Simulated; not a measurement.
# Hf2B4W4, r2SCAN: a self-consistent calculation at fixed positions

Program: an electronic-structure code (development build), plane waves with its own PAW datasets. The cell is a known structure type with other elements put in, at an estimated volume. It was generated, and needn't be a real material.

## Input

Lengths are in Å, energies in eV and positions fractional. Keys for the starting density, mixing and convergence are left out.

```yaml
crystal:
  lattice:
    - [5.933462, 0.0, 0.0]
    - [0.0, 5.933462, 0.0]
    - [0.0, 0.0, 3.240536]
  atoms:
    - { symbol: Hf, position: [0.0, 0.0, 0.0] }
    - { symbol: Hf, position: [0.5, 0.5, 0.0] }
    - { symbol: B, position: [0.39, 0.89, 0.0] }
    - { symbol: B, position: [0.11, 0.39, 0.0] }
    - { symbol: B, position: [0.61, 0.11, 0.0] }
    - { symbol: B, position: [0.89, 0.61, 0.0] }
    - { symbol: W, position: [0.18, 0.68, 0.5] }
    - { symbol: W, position: [0.32, 0.18, 0.5] }
    - { symbol: W, position: [0.82, 0.32, 0.5] }
    - { symbol: W, position: [0.68, 0.82, 0.5] }
kpoints:
  mp_grid: { grid: [3, 3, 6], shift: [0.5, 0.5, 0.5] }
magnetization:
  spin_polarized: false
scf:
  occupations: { method: fermi_dirac, width: 0.0313 }
  lower_state_search: "off"
hamiltonian:
  pseudopotentials: { kind: paw }
  xc: r2scan
basis:
  ecutwfc: 500
```

## Result

- Free energy: -73684.4509 eV per cell, -7368.4451 eV per atom (its zero depends on the PAW datasets)
- Energy extrapolated to zero smearing: -73684.4508 eV per cell
- Valence electrons: 120
- k-points at the start of the run: 9
- Spin: not polarised

Electrons near each atom are the smooth valence density's integral over a sphere (radii in Å: Hf 1.40, B 1.15, W 1.40). The spheres may overlap, only waves up to 11 Å⁻¹ are summed, and the values aren't ionic charges.

| Atom | Electrons |
|---|---|
| Hf 1 | 24.88 |
| Hf 2 | 24.88 |
| B 3 | 3.24 |
| B 4 | 3.24 |
| B 5 | 3.24 |
| B 6 | 3.24 |
| W 7 | 12.84 |
| W 8 | 12.84 |
| W 9 | 12.84 |
| W 10 | 12.84 |

Long-wave Fourier components of the smooth valence density, as its integral over the cell times exp(-iG·r), in electrons:

| h k l | d, Å | Re | Im |
|---|---|---|---|
| 1 1 0 | 4.196 | 29.9 | 0.00 |
| 1 -1 0 | 4.196 | 29.9 | 0.00 |
| 0 0 1 | 3.240 | 10.9 | 0.00 |
| 0 2 0 | 2.967 | 17.3 | 0.00 |
| 2 0 0 | 2.967 | 17.3 | 0.00 |
| 1 2 0 | 2.654 | -14.7 | 0.00 |
| 1 -2 0 | 2.654 | 14.7 | 0.00 |
| 2 1 0 | 2.654 | 14.7 | 0.00 |
| 2 -1 0 | 2.654 | -14.7 | 0.00 |
| 1 1 1 | 2.565 | 32.9 | 0.00 |
| 1 1 -1 | 2.565 | 32.9 | 0.00 |
| 1 -1 1 | 2.565 | 32.9 | 0.00 |
| 1 -1 -1 | 2.565 | 32.9 | 0.00 |
| 0 2 1 | 2.188 | 39.1 | 0.00 |

This state isn't known to be the ground state.
